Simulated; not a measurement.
# I6Al2H2, r2SCAN: a self-consistent calculation at fixed positions

Program: an electronic-structure code (development build), plane waves with its own PAW datasets. The cell is a known structure type with other elements put in, then strained and with its atoms displaced. It was generated, and needn't be a real material.

## Input

Lengths are in Å, energies in eV and positions fractional. Keys for the starting density, mixing and convergence are left out.

```yaml
crystal:
  lattice:
    - [3.269975, 5.907825, 0.054963]
    - [-3.543269, 6.065612, 0.065353]
    - [-0.011454, 0.076584, 7.563066]
  atoms:
    - { symbol: I, position: [0.354408, 0.686281, 0.998868] }
    - { symbol: I, position: [0.312388, 0.044144, 0.502436] }
    - { symbol: I, position: [0.954782, 0.360945, 0.000173] }
    - { symbol: I, position: [0.650516, 0.305244, 0.504349] }
    - { symbol: I, position: [0.686271, 0.956183, 0.001281] }
    - { symbol: I, position: [0.043686, 0.64049, 0.506978] }
    - { symbol: Al, position: [0.668646, 0.669449, 0.094968] }
    - { symbol: Al, position: [0.336431, 0.32918, 0.596224] }
    - { symbol: H, position: [0.669978, 0.661828, 0.240842] }
    - { symbol: H, position: [0.343183, 0.332021, 0.738665] }
kpoints:
  mp_grid: { grid: [3, 3, 3], shift: [0.5, 0.0, 0.0] }
magnetization:
  spin_polarized: false
scf:
  occupations: { method: fermi_dirac, width: 0.0288 }
  lower_state_search: "off"
hamiltonian:
  pseudopotentials: { kind: paw }
  xc: r2scan
basis:
  ecutwfc: 500
```

## Result

- Free energy: -46269.6468 eV per cell, -4626.9647 eV per atom (its zero depends on the PAW datasets)
- Energy extrapolated to zero smearing: -46269.6173 eV per cell
- Valence electrons: 110
- k-points at the start of the run: 14
- Spin: not polarised

Electrons near each atom are the smooth valence density's integral over a sphere (radii in Å: I 1.40, Al 1.40, H 0.66). The spheres may overlap, only waves up to 11 Å⁻¹ are summed, and the values aren't ionic charges.

| Atom | Electrons |
|---|---|
| I 1 | 15.25 |
| I 2 | 15.24 |
| I 3 | 15.27 |
| I 4 | 15.28 |
| I 5 | 15.26 |
| I 6 | 15.27 |
| Al 7 | 4.10 |
| Al 8 | 4.13 |
| H 9 | 0.93 |
| H 10 | 0.93 |

Long-wave Fourier components of the smooth valence density, as its integral over the cell times exp(-iG·r), in electrons:

| h k l | d, Å | Re | Im |
|---|---|---|---|
| 0 0 1 | 7.562 | 0.01 | 1.31 |
| 0 1 0 | 6.037 | -4.12 | -0.25 |
| 1 1 0 | 5.981 | -4.72 | 0.30 |
| 1 0 0 | 5.803 | -3.60 | 0.43 |
| 0 1 1 | 4.746 | 2.24 | 13.6 |
| 1 1 1 | 4.738 | -3.54 | -12.7 |
| 0 1 -1 | 4.690 | -3.74 | 14.3 |
| 1 1 -1 | 4.646 | 3.47 | -13.0 |
| 1 0 1 | 4.621 | 2.88 | 12.9 |
| 1 0 -1 | 4.587 | -3.69 | 12.6 |
| 0 0 2 | 3.781 | 70.6 | -4.28 |
| 1 2 0 | 3.512 | -27.7 | -0.11 |
| 1 -1 0 | 3.404 | -29.5 | 0.17 |
| 2 1 0 | 3.374 | -27.8 | -0.19 |

This state isn't known to be the ground state.
